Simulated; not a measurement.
# CdSnNa2S4, a composed functional: a self-consistent calculation at fixed positions

Program: an electronic-structure code (development build), plane waves with its own PAW datasets. The cell is strained, with displaced atoms. It was generated, and needn't be a real material.

## Input

Lengths are in Å, energies in eV and positions fractional. Keys for the starting density, mixing and convergence are left out.

```yaml
crystal:
  lattice:
    - [4.465296, 4.703332, 0.029875]
    - [4.639016, -4.874489, 0.0492]
    - [4.519287, -0.076119, -4.876839]
  atoms:
    - { symbol: Cd, position: [0.998707, 0.982137, 0.508618] }
    - { symbol: Sn, position: [0.26364, 0.74738, 0.988375] }
    - { symbol: Na, position: [0.793307, 0.219794, 0.997331] }
    - { symbol: Na, position: [0.522639, 0.469902, 0.505577] }
    - { symbol: S, position: [0.623698, 0.845952, 0.959628] }
    - { symbol: S, position: [0.160316, 0.377062, 0.015328] }
    - { symbol: S, position: [0.319693, 0.071722, 0.557152] }
    - { symbol: S, position: [0.911341, 0.651345, 0.454379] }
kpoints:
  mp_grid: { grid: [4, 3, 4], shift: [0.5, 0.0, 0.0] }
magnetization:
  spin_polarized: false
scf:
  occupations: { method: fermi_dirac, width: 0.0432 }
  lower_state_search: "off"
hamiltonian:
  pseudopotentials: { kind: paw }
  xc: { exchange: pbe, correlation: pbe }
basis:
  ecutwfc: 420
```

## Result

- Free energy: -20865.5368 eV per cell, -2608.1921 eV per atom (its zero depends on the PAW datasets)
- Energy extrapolated to zero smearing: -20865.5368 eV per cell
- Valence electrons: 76
- k-points at the start of the run: 24
- Spin: not polarised

Electrons near each atom are the smooth valence density's integral over a sphere (radii in Å: Cd 1.40, Sn 1.40, Na 1.40, S 1.32). The spheres may overlap, only waves up to 11 Å⁻¹ are summed, and the values aren't ionic charges.

| Atom | Electrons |
|---|---|
| Cd 1 | 18.84 |
| Sn 2 | 12.31 |
| Na 3 | 8.21 |
| Na 4 | 8.31 |
| S 5 | 5.42 |
| S 6 | 5.31 |
| S 7 | 5.38 |
| S 8 | 5.29 |

Long-wave Fourier components of the smooth valence density, as the integral over the cell of the density times exp(-iG·r), in electrons:

| h k l | d, Å | Re | Im |
|---|---|---|---|
| 0 1 0 | 5.584 | 11.6 | 6.57 |
| 0 1 1 | 5.513 | -10.6 | 5.81 |
| 1 0 0 | 5.430 | 11.9 | -4.95 |
| 1 0 1 | 5.388 | -9.39 | -6.41 |
| 0 0 1 | 4.916 | -5.73 | 3.13 |
| 1 -1 0 | 4.786 | 7.74 | 0.14 |
| 1 1 1 | 4.550 | -5.57 | -1.18 |
| 1 -1 1 | 3.435 | -35.1 | 20.8 |
| 1 -1 -1 | 3.423 | -34.5 | 19.9 |
| 1 1 0 | 3.365 | 25.2 | 0.21 |
| 0 2 1 | 3.360 | -38.1 | 3.58 |
| 1 1 2 | 3.314 | 25.3 | -0.84 |
| 2 0 1 | 3.238 | -35.2 | -4.30 |
| 0 1 -1 | 2.962 | -6.70 | -1.78 |

This state isn't known to be the ground state.
